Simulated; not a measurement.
# SnBSc3, PBE: a self-consistent calculation at fixed positions

Program: an electronic-structure code (development build), plane waves with its own PAW datasets. The cell is a known structure type with other elements put in, then strained and with its atoms displaced. It was generated, and needn't be a real material.

## Input

Lengths are in Å, energies in eV and positions fractional. Keys for the starting density, mixing and convergence are left out.

```yaml
crystal:
  lattice:
    - [4.609096, -0.050994, -0.089555]
    - [-0.050994, 4.583008, 0.054593]
    - [-0.089555, 0.054593, 4.629548]
  atoms:
    - { symbol: Sn, position: [0.995138, 0.000129, 0.997634] }
    - { symbol: B, position: [0.51647, 0.488003, 0.501993] }
    - { symbol: Sc, position: [0.995559, 0.51083, 0.503025] }
    - { symbol: Sc, position: [0.490607, 0.994561, 0.510761] }
    - { symbol: Sc, position: [0.503406, 0.502522, 0.00455] }
kpoints:
  mp_grid: { grid: [4, 4, 4], shift: [0.5, 0.5, 0.5] }
magnetization:
  spin_polarized: false
scf:
  occupations: { method: fermi_dirac, width: 0.0105 }
  lower_state_search: "off"
hamiltonian:
  pseudopotentials: { kind: paw }
  xc: pbe
basis:
  ecutwfc: 420
```

## Result

- Free energy: -12590.4851 eV per cell, -2518.0970 eV per atom (its zero depends on the PAW datasets)
- Energy extrapolated to zero smearing: -12590.4851 eV per cell
- Valence electrons: 50
- k-points at the start of the run: 32
- Spin: not polarised

Electrons near each atom are the smooth valence density's integral over a sphere (radii in Å: Sn 1.40, B 1.15, Sc 1.40). The spheres may overlap, only waves up to 11 Å⁻¹ are summed, and the values aren't ionic charges.

| Atom | Electrons |
|---|---|
| Sn 1 | 12.32 |
| B 2 | 3.00 |
| Sc 3 | 9.66 |
| Sc 4 | 9.66 |
| Sc 5 | 9.64 |

Long-wave Fourier components of the smooth valence density, as its integral over the cell times exp(-iG·r), in electrons:

| h k l | d, Å | Re | Im |
|---|---|---|---|
| 0 0 1 | 4.626 | 0.10 | 0.68 |
| 1 0 0 | 4.606 | 0.11 | 0.52 |
| 0 1 0 | 4.581 | 0.10 | 0.80 |
| 1 0 -1 | 3.328 | 3.87 | 0.46 |
| 0 1 1 | 3.293 | 3.86 | 0.18 |
| 1 -1 0 | 3.284 | 3.86 | -0.91 |
| 0 1 -1 | 3.218 | 3.78 | -1.07 |
| 1 1 0 | 3.214 | 3.78 | -0.40 |
| 1 0 1 | 3.203 | 3.73 | 0.40 |
| 1 -1 -1 | 2.735 | 23.6 | 1.69 |
| 1 1 -1 | 2.652 | 22.9 | 0.87 |
| 1 1 1 | 2.626 | 22.8 | -0.18 |
| 1 -1 1 | 2.624 | 22.8 | 0.56 |
| 0 0 2 | 2.313 | 21.6 | -0.95 |

This state isn't known to be the ground state.
